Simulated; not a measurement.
# Sn8Ru2Li2, r2SCAN: a self-consistent calculation at fixed positions

Program: an electronic-structure code (development build), plane waves with its own PAW datasets. The cell is strained, with displaced atoms. It was generated, and needn't be a real material.

## Input

Lengths are in Å, energies in eV and positions fractional. Keys for the starting density, mixing and convergence are left out.

```yaml
crystal:
  lattice:
    - [0.118145, 6.488102, 0.111101]
    - [6.759702, 0.118145, -0.06633]
    - [3.494831, 3.209481, -5.783224]
  atoms:
    - { symbol: Sn, position: [0.722565, 0.535504, 0.234972] }
    - { symbol: Sn, position: [0.56089, 0.080116, 0.235647] }
    - { symbol: Sn, position: [0.997083, 0.231029, 0.241632] }
    - { symbol: Sn, position: [0.222311, 0.695458, 0.251085] }
    - { symbol: Sn, position: [0.767147, 0.294046, 0.716063] }
    - { symbol: Sn, position: [0.94267, 0.749931, 0.746148] }
    - { symbol: Sn, position: [0.494656, 0.058861, 0.717289] }
    - { symbol: Sn, position: [0.332378, 0.5062, 0.681766] }
    - { symbol: Ru, position: [0.226908, 0.183087, 0.476506] }
    - { symbol: Ru, position: [0.784774, 0.808837, 0.4688] }
    - { symbol: Li, position: [0.041781, 0.954895, 0.992438] }
    - { symbol: Li, position: [0.494044, 0.515158, 0.017995] }
kpoints:
  mp_grid: { grid: [3, 3, 3], shift: [0.0, 0.0, 0.5] }
magnetization:
  spin_polarized: false
scf:
  occupations: { method: gaussian, width: 0.0235 }
  lower_state_search: "off"
hamiltonian:
  pseudopotentials: { kind: paw }
  xc: r2scan
basis:
  ecutwfc: 500
```

## Result

- Free energy: -60498.5499 eV per cell, -5041.5458 eV per atom (its zero depends on the PAW datasets)
- Energy extrapolated to zero smearing: -60498.5491 eV per cell
- Valence electrons: 150
- k-points at the start of the run: 14
- Spin: not polarised

Electrons near each atom are the smooth valence density's integral over a sphere (radii in Å: Sn 1.40, Ru 1.40, Li 1.40). The spheres may overlap, only waves up to 11 Å⁻¹ are summed, and the values aren't ionic charges.

| Atom | Electrons |
|---|---|
| Sn 1 | 12.35 |
| Sn 2 | 12.36 |
| Sn 3 | 12.43 |
| Sn 4 | 12.22 |
| Sn 5 | 12.40 |
| Sn 6 | 12.37 |
| Sn 7 | 12.45 |
| Sn 8 | 12.19 |
| Ru 9 | 15.16 |
| Ru 10 | 15.19 |
| Li 11 | 2.84 |
| Li 12 | 2.94 |

Long-wave Fourier components of the smooth valence density, as the integral over the cell of the density times exp(-iG·r), in electrons:

| h k l | d, Å | Re | Im |
|---|---|---|---|
| 0 1 1 | 5.891 | -7.39 | 1.82 |
| 0 0 1 | 5.802 | -29.8 | -6.41 |
| 0 1 0 | 5.787 | 2.94 | -5.80 |
| 1 0 0 | 5.742 | 0.54 | 8.87 |
| 1 0 1 | 5.580 | -2.04 | -2.99 |
| 1 1 1 | 4.764 | -2.55 | -3.91 |
| 1 -1 0 | 4.595 | 1.44 | -7.77 |
| 1 1 0 | 3.701 | -10.4 | 9.82 |
| 1 -1 -1 | 3.670 | -24.2 | -1.79 |
| 1 1 2 | 3.663 | -12.6 | -16.3 |
| 1 -1 1 | 3.538 | -8.76 | -2.30 |
| 0 1 2 | 3.387 | 4.45 | 13.0 |
| 0 2 1 | 3.378 | -1.05 | 4.37 |
| 1 0 -1 | 3.372 | -0.52 | 6.72 |

This state isn't known to be the ground state.
